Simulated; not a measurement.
# I2O8Rb2, r2SCAN: a self-consistent calculation at fixed positions

Program: an electronic-structure code (development build), plane waves with its own PAW datasets. The cell is strained, with displaced atoms. It was generated, and needn't be a real material.

## Input

Lengths are in Å, energies in eV and positions fractional. Keys for the starting density, mixing and convergence are left out.

```yaml
crystal:
  lattice:
    - [0.147816, 5.76838, -0.049643]
    - [6.108349, 0.147816, -0.047255]
    - [3.180136, 3.012782, -6.817814]
  atoms:
    - { symbol: I, position: [0.871133, 0.62487, 0.753588] }
    - { symbol: I, position: [0.129296, 0.376199, 0.252844] }
    - { symbol: O, position: [0.265314, 0.185224, 0.395765] }
    - { symbol: O, position: [0.683201, 0.333729, 0.902666] }
    - { symbol: O, position: [0.834763, 0.419395, 0.406431] }
    - { symbol: O, position: [0.92374, 0.767456, 0.898148] }
    - { symbol: O, position: [0.733922, 0.807942, 0.60295] }
    - { symbol: O, position: [0.328982, 0.674006, 0.093793] }
    - { symbol: O, position: [0.163899, 0.582907, 0.594543] }
    - { symbol: O, position: [0.0717, 0.240493, 0.095412] }
    - { symbol: Rb, position: [0.369524, 0.120386, 0.752629] }
    - { symbol: Rb, position: [0.622062, 0.874682, 0.244712] }
kpoints:
  mp_grid: { grid: [4, 3, 3], shift: [0.5, 0.5, 0.0] }
magnetization:
  spin_polarized: false
scf:
  occupations: { method: fermi_dirac }
  lower_state_search: "off"
hamiltonian:
  pseudopotentials: { kind: paw }
  xc: r2scan
basis:
  ecutwfc: 500
```

## Result

- Free energy: -26148.0996 eV per cell, -2179.0083 eV per atom (its zero depends on the PAW datasets)
- Energy extrapolated to zero smearing: -26148.0996 eV per cell
- Valence electrons: 100
- k-points at the start of the run: 18
- Spin: not polarised

Electrons near each atom are the smooth valence density's integral over a sphere (radii in Å: I 1.40, O 0.95, Rb 1.40). The spheres may overlap, only waves up to 11 Å⁻¹ are summed, and the values aren't ionic charges.

| Atom | Electrons |
|---|---|
| I 1 | 16.81 |
| I 2 | 16.64 |
| O 3 | 5.85 |
| O 4 | 5.71 |
| O 5 | 5.75 |
| O 6 | 5.67 |
| O 7 | 5.82 |
| O 8 | 5.65 |
| O 9 | 5.76 |
| O 10 | 5.59 |
| Rb 11 | 7.46 |
| Rb 12 | 7.46 |

Long-wave Fourier components of the smooth valence density, as the integral over the cell of the density times exp(-iG·r), in electrons:

| h k l | d, Å | Re | Im |
|---|---|---|---|
| 0 0 1 | 6.768 | 0.61 | 0.30 |
| 0 1 1 | 5.594 | -18.9 | 0.36 |
| 0 1 0 | 5.532 | -19.7 | 0.51 |
| 1 0 1 | 5.333 | -20.0 | 1.13 |
| 1 0 0 | 5.272 | 18.8 | 0.08 |
| 1 1 1 | 4.297 | 1.25 | -0.37 |
| 1 -1 0 | 4.090 | 0.05 | 0.02 |
| 1 1 2 | 3.665 | 36.0 | -0.90 |
| 0 1 2 | 3.654 | 17.1 | -0.79 |
| 0 1 -1 | 3.603 | 18.6 | 0.23 |
| 1 1 0 | 3.592 | -35.8 | -1.11 |
| 1 0 2 | 3.581 | -15.6 | 1.15 |
| 1 0 -1 | 3.525 | 17.4 | -0.03 |
| 1 -1 1 | 3.503 | 35.2 | 0.50 |

This state isn't known to be the ground state.
